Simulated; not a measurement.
# Al2Ti2Cu4, PBE +U with spin-orbit coupling: a self-consistent calculation at fixed positions

Program: an electronic-structure code (development build), plane waves with its own PAW datasets. The cell matches entry 1541231 of the Crystallography Open Database, at 0.985 times its volume per atom.

## Input

Lengths are in Å, energies in eV and positions fractional. Keys for the starting density, mixing and convergence are left out.

```yaml
crystal:
  lattice:
    - [2.997119, 2.997119, 5.994238]
    - [-2.997119, 2.997119, 0.0]
    - [2.997119, 2.997119, 0.0]
  atoms:
    - { symbol: Al, position: [0.0, 0.0, 0.0] }
    - { symbol: Al, position: [0.5, 0.5, 0.0] }
    - { symbol: Ti, position: [0.0, 0.5, 0.5], spin: 1, spin_axis: [0.99885, 0.0379, 0.02937] }
    - { symbol: Ti, position: [0.5, 0.0, 0.5], spin: 1, spin_axis: [0.99885, 0.0379, 0.02937] }
    - { symbol: Cu, position: [0.25, 0.0, 0.25], spin: 1, spin_axis: [0.99885, 0.0379, 0.02937] }
    - { symbol: Cu, position: [0.75, 0.5, 0.25], spin: 1, spin_axis: [0.99885, 0.0379, 0.02937] }
    - { symbol: Cu, position: [0.25, 0.5, 0.75], spin: 1, spin_axis: [0.99885, 0.0379, 0.02937] }
    - { symbol: Cu, position: [0.75, 0.0, 0.75], spin: 1, spin_axis: [0.99885, 0.0379, 0.02937] }
kpoints:
  mp_grid: { grid: [3, 4, 5], shift: [0.0, 0.0, 0.5] }
magnetization:
  noncollinear: true
  spin_orbit: true
scf:
  occupations: { method: fermi_dirac }
hamiltonian:
  pseudopotentials: { kind: paw_fr }
  xc: pbe
  hubbard:
    projectors: all-electron-ortho-atomic
    sites: [{ species: Ti, l: d, u_eff: 2.13 }]
basis:
  ecutwfc: 420
```

## Result

- Free energy: -32574.7600 eV per cell, -4071.8450 eV per atom (its zero depends on the PAW datasets)
- Energy extrapolated to zero smearing: -32574.7106 eV per cell
- Valence electrons: 106
- k-points at the start of the run: 60 (the crystal's symmetry wasn't imposed)
- Spin: spinor wavefunctions
- Total spin moment of the cell: about (0.0, 0.0, 0.0) μB

Electrons near each atom are the smooth valence density's integral over a sphere (radii in Å: Al 1.40, Ti 1.40, Cu 1.40). The spheres may overlap, only waves up to 11 Å⁻¹ are summed, and the values aren't ionic charges. The spin moments are the program's own, under a smooth weight round each atom that overlaps its neighbours', so an atom can show some of a neighbour's spin and they needn't add up to the total.

| Atom | Electrons | Spin moment (x, y, z), μB |
|---|---|---|
| Al 1 | 2.44 | 0.00, 0.00, 0.00 |
| Al 2 | 2.44 | 0.00, 0.00, 0.00 |
| Ti 3 | 11.06 | 0.02, -0.34, -0.28 |
| Ti 4 | 11.06 | -0.02, 0.34, 0.28 |
| Cu 5 | 18.90 | 0.00, 0.00, 0.00 |
| Cu 6 | 18.90 | 0.00, 0.00, 0.00 |
| Cu 7 | 18.90 | 0.00, 0.00, 0.00 |
| Cu 8 | 18.90 | 0.00, 0.00, 0.00 |

Eigenvalues of the Hubbard occupation matrices (spin and orbital together):

- Ti 3 3d: 0.17 0.18 0.21 0.23 0.24 0.26 0.35 0.38 0.50 0.53
- Ti 4 3d: 0.17 0.18 0.21 0.23 0.24 0.26 0.35 0.38 0.50 0.53

Long-wave Fourier components of the smooth valence density, as its integral over the cell times exp(-iG·r), in electrons:

| h k l | d, Å | Re | Im |
|---|---|---|---|
| 0 0 1 | 3.461 | -14.4 | 0.00 |
| 1 1 0 | 3.461 | -14.4 | 0.00 |
| 1 -1 0 | 3.461 | -14.4 | 0.00 |
| 2 0 1 | 3.461 | -14.4 | 0.00 |
| 1 1 1 | 2.997 | -42.7 | 0.00 |
| 1 -1 1 | 2.997 | -42.7 | 0.00 |
| 2 0 0 | 2.997 | -42.7 | 0.00 |
| 0 2 0 | 2.119 | 57.4 | 0.00 |
| 1 1 -1 | 2.119 | 57.4 | 0.00 |
| 1 -1 -1 | 2.119 | 57.4 | 0.00 |
| 2 0 2 | 2.119 | 57.4 | 0.00 |
| 3 1 1 | 2.119 | 57.4 | 0.00 |
| 3 -1 1 | 2.119 | 57.4 | 0.00 |
| 0 2 1 | 1.807 | -8.73 | 0.00 |

This state isn't known to be the ground state.
